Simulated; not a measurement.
# W2Hg2O8, PBE: a self-consistent calculation at fixed positions

Program: an electronic-structure code (development build), plane waves with its own PAW datasets. The cell is strained, with displaced atoms. It was generated, and needn't be a real material.

## Input

Lengths are in Å, energies in eV and positions fractional. Keys for the starting density, mixing and convergence are left out.

```yaml
crystal:
  lattice:
    - [0.130999, 6.145328, 0.048869]
    - [5.58832, -2.948607, -0.066368]
    - [2.049356, 0.005733, -4.951723]
  atoms:
    - { symbol: W, position: [0.190059, 0.981924, 0.76041] }
    - { symbol: W, position: [0.81616, 0.982411, 0.236383] }
    - { symbol: Hg, position: [0.471822, 0.471868, 0.96967] }
    - { symbol: Hg, position: [0.039976, 0.501215, 0.478865] }
    - { symbol: O, position: [0.153218, 0.198318, 0.95488] }
    - { symbol: O, position: [0.999439, 0.802543, 0.552842] }
    - { symbol: O, position: [0.794615, 0.784092, 0.049952] }
    - { symbol: O, position: [0.981398, 0.197815, 0.468604] }
    - { symbol: O, position: [0.478274, 0.211833, 0.532687] }
    - { symbol: O, position: [0.266564, 0.762432, 0.973002] }
    - { symbol: O, position: [0.483046, 0.757115, 0.497513] }
    - { symbol: O, position: [0.743429, 0.262731, 0.997074] }
kpoints:
  mp_grid: { grid: [4, 4, 4], shift: [0.5, 0.5, 0.0] }
magnetization:
  spin_polarized: false
scf:
  occupations: { method: fermi_dirac }
  lower_state_search: "off"
hamiltonian:
  pseudopotentials: { kind: paw }
  xc: pbe
basis:
  ecutwfc: 420
```

## Result

- Free energy: -52931.1226 eV per cell, -4410.9269 eV per atom (its zero depends on the PAW datasets)
- Energy extrapolated to zero smearing: -52931.1225 eV per cell
- Valence electrons: 116
- k-points at the start of the run: 32
- Spin: not polarised

Electrons near each atom are the smooth valence density's integral over a sphere (radii in Å: W 1.40, Hg 1.40, O 0.95). The spheres may overlap, only waves up to 11 Å⁻¹ are summed, and the values aren't ionic charges.

| Atom | Electrons |
|---|---|
| W 1 | 13.55 |
| W 2 | 12.65 |
| Hg 3 | 18.53 |
| Hg 4 | 18.88 |
| O 5 | 5.76 |
| O 6 | 5.72 |
| O 7 | 5.74 |
| O 8 | 5.80 |
| O 9 | 5.65 |
| O 10 | 5.77 |
| O 11 | 5.52 |
| O 12 | 5.50 |

Long-wave Fourier components of the smooth valence density, as its integral over the cell times exp(-iG·r), in electrons:

| h k l | d, Å | Re | Im |
|---|---|---|---|
| 1 0 0 | 5.399 | 11.9 | -7.14 |
| 0 1 0 | 5.204 | -3.91 | -0.23 |
| 1 -1 0 | 5.185 | 9.76 | 3.81 |
| 0 0 1 | 4.936 | 1.26 | 3.55 |
| 0 1 1 | 4.581 | 1.00 | -2.91 |
| 1 0 1 | 4.040 | -4.08 | -2.37 |
| 1 -1 -1 | 4.016 | 7.37 | -5.00 |
| 1 0 -1 | 3.344 | -40.0 | 6.91 |
| 1 -1 1 | 3.253 | 41.7 | -1.46 |
| 1 1 1 | 3.132 | 37.2 | 5.56 |
| 1 1 0 | 3.082 | 9.57 | 5.52 |
| 2 -1 0 | 3.070 | -24.6 | 7.04 |
| 0 1 -1 | 3.039 | -1.41 | -2.13 |
| 1 -2 -1 | 3.037 | -34.3 | 13.2 |

This state isn't known to be the ground state.
